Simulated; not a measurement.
# BeK4As2, BLYP: a self-consistent calculation at fixed positions

Program: an electronic-structure code (development build), plane waves with its own PAW datasets. The cell matches entry 8104384 of the Crystallography Open Database, at 1.043 times its volume per atom.

## Input

Lengths are in Å, energies in eV and positions fractional. Keys for the starting density, mixing and convergence are left out.

```yaml
crystal:
  lattice:
    - [2.880656, 4.989442, 0.0]
    - [-2.880656, 4.989442, 0.0]
    - [0.0, -3.326291, 8.722038]
  atoms:
    - { symbol: Be, position: [0.0, 0.0, 0.0] }
    - { symbol: K, position: [0.37615, 0.37615, 0.12845] }
    - { symbol: K, position: [0.62385, 0.62385, 0.87155] }
    - { symbol: As, position: [0.07985, 0.07985, 0.23955] }
    - { symbol: As, position: [0.92015, 0.92015, 0.76045] }
    - { symbol: K, position: [0.20833, 0.20833, 0.62499] }
    - { symbol: K, position: [0.79167, 0.79167, 0.37501] }
kpoints:
  mp_grid: { grid: [4, 4, 2], shift: [0.0, 0.0, 0.5] }
magnetization:
  spin_polarized: false
scf:
  occupations: { method: cold, width: 0.1065 }
  lower_state_search: "off"
hamiltonian:
  pseudopotentials: { kind: paw }
  xc: blyp
basis:
  ecutwfc: 420
```

## Result

- Free energy: -16004.2757 eV per cell, -2286.3251 eV per atom (its zero depends on the PAW datasets)
- Energy extrapolated to zero smearing: -16004.2757 eV per cell
- Valence electrons: 68
- k-points at the start of the run: 10
- Spin: not polarised

Electrons near each atom are the smooth valence density's integral over a sphere (radii in Å: Be 1.31, K 1.40, As 1.40). The spheres may overlap, only waves up to 11 Å⁻¹ are summed, and the values aren't ionic charges.

| Atom | Electrons |
|---|---|
| Be 1 | 2.02 |
| K 2 | 7.83 |
| K 3 | 7.83 |
| As 4 | 14.09 |
| As 5 | 14.09 |
| K 6 | 7.82 |
| K 7 | 7.82 |

Long-wave Fourier components of the smooth valence density, as its integral over the cell times exp(-iG·r), in electrons:

| h k l | d, Å | Re | Im |
|---|---|---|---|
| 0 0 1 | 8.722 | 3.39 | 0.00 |
| 0 1 0 | 4.901 | 17.8 | 0.00 |
| 1 0 0 | 4.901 | 17.8 | 0.00 |
| 1 1 -1 | 4.901 | 17.8 | 0.00 |
| 0 1 -1 | 4.662 | 3.42 | 0.00 |
| 1 0 -1 | 4.662 | 3.42 | 0.00 |
| 1 1 0 | 4.662 | 3.42 | 0.00 |
| 0 0 2 | 4.361 | -24.4 | 0.00 |
| 1 1 -2 | 3.967 | -15.3 | 0.00 |
| 0 1 1 | 3.967 | -15.3 | 0.00 |
| 1 0 1 | 3.967 | -15.3 | 0.00 |
| 0 1 -2 | 3.611 | 2.37 | 0.00 |
| 1 0 -2 | 3.611 | 2.37 | 0.00 |
| 1 1 1 | 3.611 | 2.38 | 0.00 |

This state isn't known to be the ground state.
